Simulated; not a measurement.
# Ag2Al2, a composed functional: a self-consistent calculation at fixed positions

Program: an electronic-structure code (development build), plane waves with its own PAW datasets. The cell is a known structure type with other elements put in, then strained and with its atoms displaced. It was generated, and needn't be a real material.

## Input

Lengths are in Å, energies in eV and positions fractional. Keys for the starting density, mixing and convergence are left out.

```yaml
crystal:
  lattice:
    - [2.145162, 3.747265, -0.104101]
    - [-2.332908, 3.85566, -0.013888]
    - [-0.096689, -0.073011, 4.83453]
  atoms:
    - { symbol: Ag, position: [0.005487, 0.995134, 0.995077] }
    - { symbol: Ag, position: [0.983479, 0.992451, 0.489717] }
    - { symbol: Al, position: [0.337294, 0.317202, 0.242496] }
    - { symbol: Al, position: [0.658062, 0.663923, 0.747354] }
kpoints:
  mp_grid: { grid: [5, 5, 4], shift: [0.0, 0.0, 0.5] }
magnetization:
  spin_polarized: false
scf:
  occupations: { method: fermi_dirac }
  lower_state_search: "off"
hamiltonian:
  pseudopotentials: { kind: paw }
  xc: { exchange: b88, correlation: vwn5 }
basis:
  ecutwfc: 420
```

## Result

- Free energy: -16430.3491 eV per cell, -4107.5873 eV per atom (its zero depends on the PAW datasets)
- Energy extrapolated to zero smearing: -16430.3149 eV per cell
- Valence electrons: 44
- k-points at the start of the run: 50
- Spin: not polarised

Electrons near each atom are the smooth valence density's integral over a sphere (radii in Å: Ag 1.40, Al 1.40). The spheres may overlap, only waves up to 11 Å⁻¹ are summed, and the values aren't ionic charges.

| Atom | Electrons |
|---|---|
| Ag 1 | 18.41 |
| Ag 2 | 18.41 |
| Al 3 | 1.85 |
| Al 4 | 1.83 |

Long-wave Fourier components of the smooth valence density, as its integral over the cell times exp(-iG·r), in electrons:

| h k l | d, Å | Re | Im |
|---|---|---|---|
| 0 0 1 | 4.830 | 0.07 | -0.54 |
| 0 1 0 | 3.940 | 28.6 | 1.09 |
| 1 1 0 | 3.797 | 28.0 | 2.06 |
| 1 0 0 | 3.772 | 27.9 | 0.99 |
| 0 1 1 | 3.083 | -0.89 | -0.74 |
| 1 0 -1 | 3.049 | 0.82 | -1.36 |
| 1 1 -1 | 3.033 | -0.81 | -1.60 |
| 0 1 -1 | 3.024 | 0.85 | 0.24 |
| 1 1 1 | 2.939 | 0.98 | -2.27 |
| 1 0 1 | 2.902 | -0.47 | -2.15 |
| 0 0 2 | 2.415 | 20.5 | 1.97 |
| 1 2 0 | 2.251 | 19.0 | 2.15 |
| 1 -1 0 | 2.236 | 19.0 | -0.08 |
| 2 1 0 | 2.157 | 17.9 | 1.95 |

This state isn't known to be the ground state.
